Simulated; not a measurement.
# Ni2P2, PBE +U: a self-consistent calculation at fixed positions

Program: an electronic-structure code (development build), plane waves with its own PAW datasets. The cell is a known structure type with other elements put in, at an estimated volume. It was generated, and needn't be a real material.

## Input

Lengths are in Å, energies in eV and positions fractional. Keys for the starting density, mixing and convergence are left out.

```yaml
crystal:
  lattice:
    - [4.95182749, 2.47591374, 2.47591374]
    - [2.47591374, 4.95182749, 2.47591374]
    - [2.47591374, 2.47591374, 4.95182749]
  atoms:
    - { symbol: Ni, position: [0.0, 0.0, 0.0], spin: 3.0 }
    - { symbol: Ni, position: [0.5, 0.5, 0.5], spin: 3.0 }
    - { symbol: P, position: [0.25, 0.25, 0.25] }
    - { symbol: P, position: [0.75, 0.75, 0.75] }
kpoints:
  mp_grid: { grid: [6, 6, 6], shift: [0.0, 0.0, 0.0] }
magnetization:
  spin_polarized: true
scf:
  occupations: { method: fermi_dirac, width: 0.0268 }
hamiltonian:
  pseudopotentials: { kind: paw }
  xc: pbe
  hubbard:
    projectors: all-electron-ortho-atomic
    sites: [{ species: Ni, l: d, u_eff: 4.23 }]
basis:
  ecutwfc: 420
```

## Result

- Free energy: -13186.8576 eV per cell, -3296.7144 eV per atom (its zero depends on the PAW datasets)
- Energy extrapolated to zero smearing: -13186.8549 eV per cell
- Valence electrons: 46
- k-points at the start of the run: 112 (the crystal's symmetry wasn't imposed)
- Spin: collinear
- Total spin moment of the cell: about 0.8 μB

Electrons near each atom are the smooth valence density's integral over a sphere (radii in Å: Ni 1.38, P 1.39). The spheres may overlap, only waves up to 11 Å⁻¹ are summed, and the values aren't ionic charges. The spin moments are the program's own, from other spheres that don't overlap.

| Atom | Electrons | Spin moment, μB |
|---|---|---|
| Ni 1 | 17.64 | 0.55 |
| Ni 2 | 17.64 | 0.55 |
| P 3 | 4.35 | -0.09 |
| P 4 | 4.35 | -0.09 |

Long-wave Fourier components of the smooth valence density, as the integral over the cell of the density times exp(-iG·r), in electrons:

| h k l | d, Å | Re | Im |
|---|---|---|---|
| 1 0 1 | 2.859 | 23.5 | 0.00 |
| 1 1 0 | 2.859 | 23.5 | 0.00 |
| 0 1 1 | 2.859 | 23.5 | 0.00 |
| 2 2 2 | 2.859 | 23.5 | 0.00 |
| 1 1 2 | 2.476 | 26.4 | 0.00 |
| 1 2 1 | 2.476 | 26.4 | 0.00 |
| 2 1 1 | 2.476 | 26.4 | 0.00 |
| 0 1 -1 | 1.751 | 18.7 | 0.00 |
| 1 0 -1 | 1.751 | 18.7 | 0.00 |
| 1 -1 0 | 1.751 | 18.6 | 0.00 |
| 3 2 3 | 1.751 | 18.7 | 0.00 |
| 2 3 3 | 1.751 | 18.7 | 0.00 |
| 3 3 2 | 1.751 | 18.6 | 0.00 |
| 0 0 2 | 1.493 | 16.1 | 0.00 |

This state isn't known to be the ground state.
